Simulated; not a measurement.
# YbP2Co2, PBE: a self-consistent calculation at fixed positions

Program: an electronic-structure code (development build), plane waves with its own PAW datasets. The cell is a known structure type with other elements put in, at an estimated volume. It was generated, and needn't be a real material.

## Input

Lengths are in Å, energies in eV and positions fractional. Keys for the starting density, mixing and convergence are left out.

```yaml
crystal:
  lattice:
    - [0.0, 3.82420601, 0.0]
    - [3.82420601, 0.0, 0.0]
    - [1.9121035, 1.9121035, -4.65143968]
  atoms:
    - { symbol: Yb, position: [0.0, 0.0, 0.0], spin: 0.9 }
    - { symbol: P, position: [0.375, 0.375, 0.25] }
    - { symbol: P, position: [0.625, 0.625, 0.75] }
    - { symbol: Co, position: [0.75, 0.25, 0.5], spin: -2.52 }
    - { symbol: Co, position: [0.25, 0.75, 0.5], spin: 0.24 }
kpoints:
  mp_grid: { grid: [5, 5, 4], shift: [0.0, 0.0, 0.5] }
magnetization:
  spin_polarized: true
scf:
  occupations: { method: fermi_dirac }
hamiltonian:
  pseudopotentials: { kind: paw }
  xc: pbe
basis:
  ecutwfc: 420
```

## Result

- Free energy: -25563.4827 eV per cell, -5112.6965 eV per atom (its zero depends on the PAW datasets)
- Valence electrons: 68
- Spin: collinear
- Total spin moment of the cell: about -1.1 μB

Electrons near each atom are the smooth valence density's integral over a sphere (radii in Å: Yb 1.40, P 1.39, Co 1.39). The spheres may overlap, only waves up to 11 Å⁻¹ are summed, and the values aren't ionic charges. The spin moments are the program's own, from other spheres that don't overlap.

| Atom | Electrons | Spin moment, μB |
|---|---|---|
| Yb 1 | 22.23 | -0.01 |
| P 2 | 5.17 | -0.01 |
| P 3 | 5.17 | -0.01 |
| Co 4 | 17.39 | -0.55 |
| Co 5 | 17.39 | -0.55 |

Long-wave Fourier components of the smooth valence density, as its integral over the cell times exp(-iG·r), in electrons:

| h k l | d, Å | Re | Im |
|---|---|---|---|
| 0 0 1 | 4.651 | -9.71 | 0.00 |
| 0 1 1 | 3.537 | 14.6 | 0.00 |
| 1 0 1 | 3.537 | 14.6 | 0.00 |
| 0 1 0 | 3.537 | 14.6 | 0.00 |
| 1 0 0 | 3.537 | 14.6 | 0.00 |
| 1 1 1 | 2.704 | -5.81 | 0.00 |
| 1 -1 0 | 2.704 | -5.81 | 0.00 |
| 0 1 2 | 2.409 | 15.4 | 0.00 |
| 1 0 2 | 2.409 | 15.4 | 0.00 |
| 0 1 -1 | 2.409 | 15.4 | 0.00 |
| 1 0 -1 | 2.409 | 15.4 | 0.00 |
| 1 1 2 | 2.338 | 35.4 | 0.00 |
| 1 1 0 | 2.338 | 35.4 | 0.00 |
| 1 -1 1 | 2.338 | 35.4 | 0.00 |

This state isn't known to be the ground state.
